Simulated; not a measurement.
# Ru4S8, PBE: a self-consistent calculation at fixed positions

Program: an electronic-structure code (development build), plane waves with its own PAW datasets. The cell is disordered. It was generated, and needn't be a real material.

## Input

Lengths are in Å, energies in eV and positions fractional. Keys for the starting density, mixing and convergence are left out.

```yaml
crystal:
  lattice:
    - [5.900491, 0.070504, 0.003963]
    - [0.215123, 5.735002, -0.397219]
    - [0.00613, -0.080275, 5.651491]
  atoms:
    - { symbol: Ru, position: [0.05099, 0.132368, 0.811687] }
    - { symbol: Ru, position: [0.682479, 0.50155, 0.217914] }
    - { symbol: Ru, position: [0.848212, 0.674245, 0.797959] }
    - { symbol: Ru, position: [0.376012, 0.1427, 0.163838] }
    - { symbol: S, position: [0.799386, 0.033519, 0.137114] }
    - { symbol: S, position: [0.756461, 0.990267, 0.520619] }
    - { symbol: S, position: [0.009444, 0.268395, 0.401281] }
    - { symbol: S, position: [0.11127, 0.5048, 0.110825] }
    - { symbol: S, position: [0.419251, 0.820293, 0.436612] }
    - { symbol: S, position: [0.26552, 0.512558, 0.586931] }
    - { symbol: S, position: [0.366312, 0.732023, 0.933007] }
    - { symbol: S, position: [0.465839, 0.195159, 0.719047] }
kpoints:
  mp_grid: { grid: [3, 3, 3], shift: [0.0, 0.0, 0.0] }
magnetization:
  spin_polarized: false
scf:
  occupations: { method: fermi_dirac }
  lower_state_search: "off"
hamiltonian:
  pseudopotentials: { kind: paw }
  xc: pbe
basis:
  ecutwfc: 420
```

## Result

- Free energy: -30720.6922 eV per cell, -2560.0577 eV per atom (its zero depends on the PAW datasets)
- Energy extrapolated to zero smearing: -30720.4790 eV per cell
- Valence electrons: 112
- k-points at the start of the run: 14
- Spin: not polarised

Electrons near each atom are the smooth valence density's integral over a sphere (radii in Å: Ru 1.40, S 1.32). The spheres may overlap, only waves up to 11 Å⁻¹ are summed, and the values aren't ionic charges.

| Atom | Electrons |
|---|---|
| Ru 1 | 15.03 |
| Ru 2 | 14.86 |
| Ru 3 | 14.81 |
| Ru 4 | 15.05 |
| S 5 | 5.47 |
| S 6 | 5.63 |
| S 7 | 5.61 |
| S 8 | 5.44 |
| S 9 | 5.44 |
| S 10 | 5.47 |
| S 11 | 5.28 |
| S 12 | 5.38 |

Long-wave Fourier components of the smooth valence density, as its integral over the cell times exp(-iG·r), in electrons:

| h k l | d, Å | Re | Im |
|---|---|---|---|
| 1 0 0 | 5.894 | 3.15 | 4.14 |
| 0 1 0 | 5.726 | 0.24 | -8.84 |
| 0 0 1 | 5.632 | 12.3 | -0.91 |
| 1 1 0 | 4.213 | -13.9 | -12.2 |
| 0 1 -1 | 4.194 | 9.65 | -8.45 |
| 1 0 1 | 4.084 | 3.80 | 19.7 |
| 1 0 -1 | 4.060 | 1.17 | -22.1 |
| 1 -1 0 | 4.009 | 13.8 | -9.19 |
| 0 1 1 | 3.858 | -8.99 | 4.35 |
| 1 1 -1 | 3.470 | -0.06 | -2.77 |
| 1 -1 1 | 3.366 | -3.18 | -2.68 |
| 1 1 1 | 3.284 | -8.40 | -4.55 |
| 1 -1 -1 | 3.174 | 13.0 | -19.7 |
| 2 0 0 | 2.947 | -2.30 | 10.5 |

This state isn't known to be the ground state.
